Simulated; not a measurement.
# S4BH, PBE: a self-consistent calculation at fixed positions

Program: an electronic-structure code (development build), plane waves with its own PAW datasets. The cell is a known structure type with other elements put in, then strained and with its atoms displaced. It was generated, and needn't be a real material.

## Input

Lengths are in Å, energies in eV and positions fractional. Keys for the starting density, mixing and convergence are left out.

```yaml
crystal:
  lattice:
    - [0.070657, 5.082126, -0.013096]
    - [5.454691, 0.075368, 0.029841]
    - [2.738588, 2.590022, -4.304028]
  atoms:
    - { symbol: S, position: [0.372138, 0.270449, 0.785487] }
    - { symbol: S, position: [0.783139, 0.907792, 0.840091] }
    - { symbol: S, position: [0.584536, 0.104885, 0.253564] }
    - { symbol: S, position: [0.207554, 0.685418, 0.198995] }
    - { symbol: B, position: [0.41478, 0.954033, 0.052608] }
    - { symbol: H, position: [0.040427, 0.024388, 0.963553] }
kpoints:
  mp_grid: { grid: [4, 4, 4], shift: [0.5, 0.0, 0.5] }
magnetization:
  spin_polarized: false
scf:
  occupations: { method: fermi_dirac, width: 0.0903 }
  lower_state_search: "off"
hamiltonian:
  pseudopotentials: { kind: paw }
  xc: pbe
basis:
  ecutwfc: 420
```

## Result

- Free energy: -3773.4936 eV per cell, -628.9156 eV per atom (its zero depends on the PAW datasets)
- Energy extrapolated to zero smearing: -3773.4301 eV per cell
- Valence electrons: 28
- k-points at the start of the run: 32
- Spin: not polarised

Electrons near each atom are the smooth valence density's integral over a sphere (radii in Å: S 1.32, B 1.15, H 0.66). The spheres may overlap, only waves up to 11 Å⁻¹ are summed, and the values aren't ionic charges.

| Atom | Electrons |
|---|---|
| S 1 | 5.36 |
| S 2 | 5.24 |
| S 3 | 4.96 |
| S 4 | 5.79 |
| B 5 | 4.40 |
| H 6 | 0.54 |

Long-wave Fourier components of the smooth valence density, as its integral over the cell times exp(-iG·r), in electrons:

| h k l | d, Å | Re | Im |
|---|---|---|---|
| 0 1 0 | 4.632 | 7.36 | -0.08 |
| 0 1 1 | 4.586 | 7.17 | 2.18 |
| 1 0 1 | 4.388 | -3.10 | 0.19 |
| 1 0 0 | 4.367 | -5.40 | -2.09 |
| 0 0 1 | 4.312 | 6.83 | -1.03 |
| 1 1 1 | 3.770 | -1.30 | -2.61 |
| 1 -1 0 | 3.667 | -2.79 | -0.10 |
| 1 1 0 | 2.843 | -1.68 | 6.17 |
| 1 1 2 | 2.833 | -1.63 | -8.48 |
| 1 -1 1 | 2.809 | -0.20 | 8.16 |
| 1 -1 -1 | 2.778 | -0.04 | -7.66 |
| 0 2 1 | 2.726 | -4.33 | 0.62 |
| 0 1 -1 | 2.555 | 0.36 | 0.78 |
| 2 0 1 | 2.540 | -5.02 | 0.44 |

This state isn't known to be the ground state.
